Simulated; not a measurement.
# Tl3Y3Mg3, ωPBEh: a self-consistent calculation at fixed positions

Program: an electronic-structure code (development build), plane waves with its own PAW datasets. The cell is strained, with displaced atoms. It was generated, and needn't be a real material.

## Input

Lengths are in Å, energies in eV and positions fractional. Keys for the starting density, mixing and convergence are left out.

```yaml
crystal:
  lattice:
    - [3.774385, 6.616283, 0.041924]
    - [-3.686016, 6.565262, 0.062835]
    - [-0.012813, 0.037059, 4.551362]
  atoms:
    - { symbol: Tl, position: [0.369192, 0.350936, 0.541232] }
    - { symbol: Tl, position: [0.700045, 0.684521, 0.518305] }
    - { symbol: "Y", position: [0.578862, 0.463179, 0.004838] }
    - { symbol: "Y", position: [0.459367, 0.02499, 0.997476] }
    - { symbol: "Y", position: [0.013806, 0.539462, 0.029576] }
    - { symbol: Tl, position: [0.003401, 0.01734, 0.98518] }
    - { symbol: Mg, position: [0.256535, 0.751671, 0.442164] }
    - { symbol: Mg, position: [0.735419, 0.991787, 0.478735] }
    - { symbol: Mg, position: [0.981313, 0.295381, 0.456269] }
kpoints:
  mp_grid: { grid: [2, 2, 2], shift: [0, 0, 0] }
magnetization:
  spin_polarized: false
scf:
  occupations: { method: fermi_dirac }
hamiltonian:
  pseudopotentials: { kind: paw }
  xc: wpbeh
basis:
  ecutwfc: 420
```

## Result

The hybrid ran on the mesh above. Its free energy and density were then corrected to a 3×3×4 mesh, by adding the change that a PBE run showed between the two meshes.

- Free energy: -51632.5533 eV per cell, -5736.9504 eV per atom (its zero depends on the PAW datasets)
- Valence electrons: 102
- k-points at the start of the run: 8
- Spin: not polarised

Electrons near each atom are the smooth valence density's integral over a sphere (radii in Å: Tl 1.40, Y 1.40, Mg 1.40). The spheres may overlap, only waves up to 11 Å⁻¹ are summed, and the values aren't ionic charges.

| Atom | Electrons |
|---|---|
| Tl 1 | 11.60 |
| Tl 2 | 11.67 |
| Y 3 | 8.79 |
| Y 4 | 8.80 |
| Y 5 | 8.83 |
| Tl 6 | 11.40 |
| Mg 7 | 8.97 |
| Mg 8 | 9.17 |
| Mg 9 | 9.07 |

Long-wave Fourier components of the smooth valence density, as the integral over the cell of the density times exp(-iG·r), in electrons:

| h k l | d, Å | Re | Im |
|---|---|---|---|
| 1 1 0 | 6.590 | -2.03 | 1.43 |
| 1 0 0 | 6.530 | 0.16 | 4.50 |
| 0 1 0 | 6.454 | -2.07 | -0.42 |
| 0 0 1 | 4.551 | -10.9 | -3.34 |
| 2 1 0 | 3.808 | 10.1 | -18.4 |
| 1 1 1 | 3.773 | 3.02 | -5.48 |
| 1 2 0 | 3.763 | 8.38 | 6.51 |
| 0 1 1 | 3.742 | 6.98 | -3.36 |
| 1 0 1 | 3.739 | 3.93 | -6.60 |
| 1 -1 0 | 3.730 | 6.91 | 6.20 |
| 1 0 -1 | 3.728 | 5.47 | 1.44 |
| 1 1 -1 | 3.717 | 7.45 | -1.92 |
| 0 1 -1 | 3.697 | 2.90 | -3.54 |
| 2 2 0 | 3.295 | 9.54 | -2.88 |

This state isn't known to be the ground state.
